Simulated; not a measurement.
# InZr3, a composed functional: a self-consistent calculation at fixed positions

Program: an electronic-structure code (development build), plane waves with its own PAW datasets. The cell is a known structure type with other elements put in, at an estimated volume, with no exact symmetry. It was generated, and needn't be a real material.

## Input

Lengths are in Å, energies in eV and positions fractional. Keys for the starting density, mixing and convergence are left out.

```yaml
crystal:
  lattice:
    - [4.28283174, -0.02019277, 0.09202068]
    - [-0.02019277, 4.54718553, 0.04561294]
    - [0.09202068, 0.04561294, 4.45348111]
  atoms:
    - { symbol: In, position: [0.968474, 0.95362, 0.031647] }
    - { symbol: Zr, position: [0.011625, 0.529725, 0.535933] }
    - { symbol: Zr, position: [0.462221, 0.004279, 0.518743] }
    - { symbol: Zr, position: [0.516507, 0.508955, 0.018783] }
kpoints:
  mp_grid: { grid: [4, 4, 4], shift: [0.0, 0.0, 0.0] }
magnetization:
  spin_polarized: false
scf:
  occupations: { method: fermi_dirac }
  lower_state_search: "off"
hamiltonian:
  pseudopotentials: { kind: paw }
  xc: { exchange: { rpw86: 0.63, pbe: 0.37 }, correlation: lyp }
basis:
  ecutwfc: 420
```

## Result

- Free energy: -18245.4620 eV per cell, -4561.3655 eV per atom (its zero depends on the PAW datasets)
- Energy extrapolated to zero smearing: -18245.3986 eV per cell
- Valence electrons: 49
- k-points at the start of the run: 36
- Spin: not polarised

Electrons near each atom are the smooth valence density's integral over a sphere (radii in Å: In 1.40, Zr 1.40). The spheres may overlap, only waves up to 11 Å⁻¹ are summed, and the values aren't ionic charges.

| Atom | Electrons |
|---|---|
| In 1 | 11.81 |
| Zr 2 | 10.21 |
| Zr 3 | 10.16 |
| Zr 4 | 10.18 |

Long-wave Fourier components of the smooth valence density, as its integral over the cell times exp(-iG·r), in electrons:

| h k l | d, Å | Re | Im |
|---|---|---|---|
| 0 1 0 | 4.546 | 1.15 | 4.79 |
| 0 0 1 | 4.450 | 1.44 | -0.05 |
| 1 0 0 | 4.280 | 1.52 | 0.22 |
| 0 1 1 | 3.213 | 1.29 | 0.17 |
| 1 0 1 | 3.152 | 2.09 | 3.98 |
| 0 1 -1 | 3.148 | 0.81 | 3.02 |
| 1 -1 0 | 3.132 | 1.93 | -3.34 |
| 1 1 0 | 3.101 | 1.05 | 2.99 |
| 1 0 -1 | 3.022 | 0.81 | 4.05 |
| 1 1 1 | 2.599 | 20.3 | -1.32 |
| 1 -1 1 | 2.581 | 20.7 | -2.51 |
| 1 -1 -1 | 2.541 | 20.0 | 4.37 |
| 1 1 -1 | 2.493 | 18.4 | 5.10 |
| 0 2 0 | 2.273 | 16.4 | 0.93 |

This state isn't known to be the ground state.
